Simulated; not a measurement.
# Hg2Se4Ti, PBE +U with spin-orbit coupling: a self-consistent calculation at fixed positions

Program: an electronic-structure code (development build), plane waves with its own PAW datasets. The cell is a known structure type with other elements put in, at an estimated volume. It was generated, and needn't be a real material.

## Input

Lengths are in Å, energies in eV and positions fractional. Keys for the starting density, mixing and convergence are left out.

```yaml
crystal:
  lattice:
    - [0.0, 5.6315904, 0.0]
    - [5.6315904, 0.0, 0.0]
    - [2.8157952, 2.8157952, -5.63305283]
  atoms:
    - { symbol: Hg, position: [0.5, 0.5, 0.0] }
    - { symbol: Hg, position: [0.25, 0.75, 0.5] }
    - { symbol: Se, position: [0.876, 0.3123, 0.7792] }
    - { symbol: Se, position: [0.6877, 0.6552, 0.2208] }
    - { symbol: Se, position: [0.3448, 0.9085, 0.7792] }
    - { symbol: Se, position: [0.0915, 0.124, 0.2208] }
    - { symbol: Ti, position: [0.75, 0.25, 0.5], spin: 1, spin_axis: [0.40818, 0.40818, -0.81657] }
kpoints:
  mp_grid: { grid: [4, 4, 3], shift: [0.5, 0.5, 0.5] }
magnetization:
  noncollinear: true
  spin_orbit: true
scf:
  occupations: { method: methfessel_paxton, width: 0.033 }
hamiltonian:
  pseudopotentials: { kind: paw_fr }
  xc: pbe
  hubbard:
    projectors: all-electron-ortho-atomic
    sites: [{ species: Ti, l: d, u_eff: 5.2 }]
basis:
  ecutwfc: 420
```

## Result

- Free energy: -52083.1218 eV per cell, -7440.4460 eV per atom (its zero depends on the PAW datasets)
- Energy extrapolated to zero smearing: -52083.1218 eV per cell
- Valence electrons: 116
- k-points at the start of the run: 48
- Spin: spinor wavefunctions
- Total spin moment of the cell: about (0.0, 0.0, 0.0) μB

Electrons near each atom are the smooth valence density's integral over a sphere (radii in Å: Hg 1.40, Se 1.40, Ti 1.40). The spheres may overlap, only waves up to 11 Å⁻¹ are summed, and the values aren't ionic charges. The spin moments are the program's own, under a smooth weight round each atom that overlaps its neighbours', so an atom can show some of a neighbour's spin and they needn't add up to the total.

| Atom | Electrons | Spin moment (x, y, z), μB |
|---|---|---|
| Hg 1 | 18.73 | 0.00, 0.00, 0.00 |
| Hg 2 | 18.63 | 0.00, 0.00, 0.00 |
| Se 3 | 15.07 | 0.00, 0.00, 0.00 |
| Se 4 | 15.07 | 0.00, 0.00, 0.00 |
| Se 5 | 15.07 | 0.00, 0.00, 0.00 |
| Se 6 | 15.07 | 0.00, 0.00, 0.00 |
| Ti 7 | 10.80 | 0.01, 0.01, -0.02 |

Eigenvalues of the Hubbard occupation matrices (spin and orbital together):

- Ti 7 3d: 0.11 0.11 0.11 0.12 0.27 0.28 0.34 0.35 0.36 0.37

Long-wave Fourier components of the smooth valence density, as its integral over the cell times exp(-iG·r), in electrons:

| h k l | d, Å | Re | Im |
|---|---|---|---|
| 0 0 1 | 5.633 | 0.35 | 0.00 |
| 0 1 0 | 5.037 | -8.23 | 3.52 |
| 0 1 1 | 5.037 | -8.23 | -3.52 |
| 1 0 0 | 5.037 | -8.23 | -3.52 |
| 1 0 1 | 5.037 | -8.23 | 3.52 |
| 1 1 1 | 3.982 | -7.07 | 0.00 |
| 1 -1 0 | 3.982 | -7.07 | 0.00 |
| 1 1 0 | 3.252 | 34.4 | -42.8 |
| 1 1 2 | 3.252 | 34.4 | 42.8 |
| 1 -1 1 | 3.252 | 34.4 | -42.8 |
| 1 -1 -1 | 3.252 | 34.4 | 42.8 |
| 0 1 2 | 3.124 | -17.1 | 9.46 |
| 0 1 -1 | 3.124 | -17.1 | -9.46 |
| 1 0 2 | 3.124 | -17.1 | -9.46 |

This state isn't known to be the ground state.
